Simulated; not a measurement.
# Sb4Ag2Ce2F3RbCa, a composed functional: a self-consistent calculation at fixed positions

Program: an electronic-structure code (development build), plane waves with its own PAW datasets. The cell is a stack of two films. It was generated, and needn't be a real material.

## Input

Lengths are in Å, energies in eV and positions fractional. Keys for the starting density, mixing and convergence are left out.

```yaml
crystal:
  lattice:
    - [4.443086, -0.001405, -0.021331]
    - [-0.001405, 4.473527, 0.013121]
    - [-0.074246, 0.04567, 15.489732]
  atoms:
    - { symbol: Sb, position: [0.159221, 0.411375, 0.087508] }
    - { symbol: Sb, position: [0.592388, 0.918367, 0.073462] }
    - { symbol: Ag, position: [0.11617, 0.431921, 0.428011] }
    - { symbol: Ag, position: [0.576844, 0.938205, 0.439045] }
    - { symbol: Sb, position: [0.649291, 0.451108, 0.552493] }
    - { symbol: Sb, position: [0.066439, 0.861635, 0.296576] }
    - { symbol: Ce, position: [0.685122, 0.39488, 0.248141] }
    - { symbol: Ce, position: [0.105144, 0.877418, 0.603314] }
    - { symbol: F, position: [0.26069, 0.078595, 0.761171] }
    - { symbol: F, position: [0.722275, 0.065077, 0.897638] }
    - { symbol: F, position: [0.245889, 0.575918, 0.917418] }
    - { symbol: Rb, position: [0.772312, 0.597777, 0.76622] }
    - { symbol: Ca, position: [0.224555, 0.103169, 0.911713] }
kpoints:
  mp_grid: { grid: [4, 4, 2], shift: [0.5, 0.5, 0.5] }
magnetization:
  spin_polarized: false
scf:
  occupations: { method: fermi_dirac, width: 0.0587 }
  lower_state_search: "off"
hamiltonian:
  pseudopotentials: { kind: paw }
  xc: { exchange: rpbe, correlation: pbe }
basis:
  ecutwfc: 420
```

## Result

- Free energy: -61875.8753 eV per cell, -4759.6827 eV per atom (its zero depends on the PAW datasets)
- Energy extrapolated to zero smearing: -61875.7588 eV per cell
- Valence electrons: 162
- k-points at the start of the run: 16
- Spin: not polarised

Electrons near each atom are the smooth valence density's integral over a sphere (radii in Å: Sb 1.40, Ag 1.40, Ce 1.40, F 0.96, Rb 1.40, Ca 1.40). The spheres may overlap, only waves up to 11 Å⁻¹ are summed, and the values aren't ionic charges.

| Atom | Electrons |
|---|---|
| Sb 1 | 13.08 |
| Sb 2 | 13.04 |
| Ag 3 | 18.04 |
| Ag 4 | 18.02 |
| Sb 5 | 13.27 |
| Sb 6 | 13.21 |
| Ce 7 | 9.37 |
| Ce 8 | 9.37 |
| F 9 | 6.68 |
| F 10 | 6.73 |
| F 11 | 6.73 |
| Rb 12 | 7.49 |
| Ca 13 | 8.67 |

Long-wave Fourier components of the smooth valence density, as its integral over the cell times exp(-iG·r), in electrons:

| h k l | d, Å | Re | Im |
|---|---|---|---|
| 0 0 1 | 15.489 | -14.4 | -14.9 |
| 0 0 2 | 7.745 | 25.3 | 15.3 |
| 0 0 3 | 5.163 | -9.81 | -12.8 |
| 0 1 0 | 4.473 | 3.08 | 1.36 |
| 1 0 0 | 4.443 | 1.69 | -7.23 |
| 0 1 1 | 4.305 | 11.2 | -1.98 |
| 0 1 -1 | 4.291 | 5.83 | -10.4 |
| 1 0 -1 | 4.282 | -3.33 | -5.66 |
| 1 0 1 | 4.260 | -0.39 | -14.4 |
| 0 1 2 | 3.884 | -3.02 | 6.27 |
| 0 0 4 | 3.872 | -5.81 | -2.93 |
| 1 0 -2 | 3.870 | -23.5 | -8.07 |
| 0 1 -2 | 3.864 | -5.38 | -15.2 |
| 1 0 2 | 3.838 | -5.69 | 4.33 |

This state isn't known to be the ground state.
